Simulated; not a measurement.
# Rb2Fe2Cl6, a composed functional: a self-consistent calculation at fixed positions

Program: an electronic-structure code (development build), plane waves with its own PAW datasets. The cell is a known structure type with other elements put in, at an estimated volume. It was generated, and needn't be a real material.

## Input

Lengths are in Å, energies in eV and positions fractional. Keys for the starting density, mixing and convergence are left out.

```yaml
crystal:
  lattice:
    - [7.07393916, 0.0, 0.0]
    - [-3.53696908, 6.12621278, 0.0]
    - [0.0, 0.0, 5.86354669]
  atoms:
    - { symbol: Rb, position: [0.3333, 0.6667, 0.75] }
    - { symbol: Rb, position: [0.6666, 0.3333, 0.25] }
    - { symbol: Fe, position: [0.0, 0.0, 0.0] }
    - { symbol: Fe, position: [0.0, 0.0, 0.5] }
    - { symbol: Cl, position: [0.15346, 0.30692, 0.25] }
    - { symbol: Cl, position: [0.84654, 0.15346, 0.75] }
    - { symbol: Cl, position: [0.69308, 0.84654, 0.25] }
    - { symbol: Cl, position: [0.84654, 0.69308, 0.75] }
    - { symbol: Cl, position: [0.15346, 0.84654, 0.25] }
    - { symbol: Cl, position: [0.30692, 0.15346, 0.75] }
kpoints:
  mp_grid: { grid: [3, 3, 3], shift: [0.0, 0.0, 0.0] }
magnetization:
  spin_polarized: false
scf:
  occupations: { method: fermi_dirac }
  lower_state_search: "off"
hamiltonian:
  pseudopotentials: { kind: paw }
  xc: { exchange: rpbe, correlation: pbe }
basis:
  ecutwfc: 420
```

## Result

- Free energy: -22028.6528 eV per cell, -2202.8653 eV per atom (its zero depends on the PAW datasets)
- Energy extrapolated to zero smearing: -22028.5743 eV per cell
- Valence electrons: 92
- k-points at the start of the run: 8
- Spin: not polarised

Electrons near each atom are the smooth valence density's integral over a sphere (radii in Å: Rb 1.40, Fe 1.40, Cl 1.28). The spheres may overlap, only waves up to 11 Å⁻¹ are summed, and the values aren't ionic charges.

| Atom | Electrons |
|---|---|
| Rb 1 | 7.45 |
| Rb 2 | 7.45 |
| Fe 3 | 15.63 |
| Fe 4 | 15.63 |
| Cl 5 | 6.27 |
| Cl 6 | 6.27 |
| Cl 7 | 6.27 |
| Cl 8 | 6.27 |
| Cl 9 | 6.27 |
| Cl 10 | 6.27 |

Long-wave Fourier components of the smooth valence density, as its integral over the cell times exp(-iG·r), in electrons:

| h k l | d, Å | Re | Im |
|---|---|---|---|
| 0 1 0 | 6.126 | 31.4 | 0.00 |
| 1 0 0 | 6.126 | 31.4 | 0.00 |
| 1 -1 0 | 6.126 | 31.4 | 0.00 |
| 0 1 1 | 4.236 | -3.01 | 0.00 |
| 0 1 -1 | 4.236 | 3.01 | 0.00 |
| 1 0 1 | 4.236 | 3.01 | 0.00 |
| 1 0 -1 | 4.236 | -3.01 | 0.00 |
| 1 -1 1 | 4.236 | -3.01 | 0.00 |
| 1 -1 -1 | 4.236 | 3.01 | 0.00 |
| 1 1 0 | 3.537 | 26.5 | 0.00 |
| 1 -2 0 | 3.537 | 26.5 | 0.00 |
| 2 -1 0 | 3.537 | 26.5 | 0.01 |
| 0 2 0 | 3.063 | 8.25 | 0.00 |
| 2 0 0 | 3.063 | 8.25 | 0.00 |

This state isn't known to be the ground state.
